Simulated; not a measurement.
# Sc2Zn4, PBE: a self-consistent calculation at fixed positions

Program: an electronic-structure code (development build), plane waves with its own PAW datasets. The cell is disordered. It was generated, and needn't be a real material.

## Input

Lengths are in Å, energies in eV and positions fractional. Keys for the starting density, mixing and convergence are left out.

```yaml
crystal:
  lattice:
    - [4.373848, -0.576357, -0.363345]
    - [-0.016794, 5.162446, -0.412195]
    - [-0.926861, 0.416855, 4.578237]
  atoms:
    - { symbol: Sc, position: [0.407369, 0.816438, 0.52141] }
    - { symbol: Sc, position: [0.047605, 0.921416, 0.921056] }
    - { symbol: Zn, position: [0.626873, 0.613013, 0.115973] }
    - { symbol: Zn, position: [0.102315, 0.437881, 0.122348] }
    - { symbol: Zn, position: [0.295959, 0.345706, 0.713426] }
    - { symbol: Zn, position: [0.870154, 0.096074, 0.365371] }
kpoints:
  mp_grid: { grid: [4, 4, 4], shift: [0.5, 0.5, 0.5] }
magnetization:
  spin_polarized: false
scf:
  occupations: { method: fermi_dirac }
  lower_state_search: "off"
hamiltonian:
  pseudopotentials: { kind: paw }
  xc: pbe
basis:
  ecutwfc: 420
```

## Result

- Free energy: -17545.7934 eV per cell, -2924.2989 eV per atom (its zero depends on the PAW datasets)
- Energy extrapolated to zero smearing: -17545.7104 eV per cell
- Valence electrons: 70
- k-points at the start of the run: 32
- Spin: not polarised

Electrons near each atom are the smooth valence density's integral over a sphere (radii in Å: Sc 1.40, Zn 1.40). The spheres may overlap, only waves up to 11 Å⁻¹ are summed, and the values aren't ionic charges.

| Atom | Electrons |
|---|---|
| Sc 1 | 9.79 |
| Sc 2 | 9.84 |
| Zn 3 | 11.60 |
| Zn 4 | 11.68 |
| Zn 5 | 11.54 |
| Zn 6 | 11.59 |

Long-wave Fourier components of the smooth valence density, as its integral over the cell times exp(-iG·r), in electrons:

| h k l | d, Å | Re | Im |
|---|---|---|---|
| 0 1 0 | 5.136 | -3.56 | 0.52 |
| 0 0 1 | 4.491 | 4.87 | -6.38 |
| 1 0 0 | 4.205 | 5.94 | -7.84 |
| 1 0 -1 | 3.636 | -6.70 | 6.26 |
| 1 -1 0 | 3.480 | 13.5 | 17.6 |
| 0 1 -1 | 3.425 | -14.9 | 0.44 |
| 0 1 1 | 3.338 | -9.57 | 6.69 |
| 1 -1 -1 | 3.102 | -0.24 | -14.9 |
| 1 1 0 | 3.066 | 2.65 | -3.07 |
| 1 1 -1 | 2.849 | 3.34 | 2.61 |
| 1 0 1 | 2.705 | 20.2 | -4.67 |
| 0 2 0 | 2.568 | 5.88 | 6.31 |
| 1 -1 1 | 2.497 | 16.9 | -2.49 |
| 1 -2 0 | 2.329 | -11.2 | -0.23 |

This state isn't known to be the ground state.
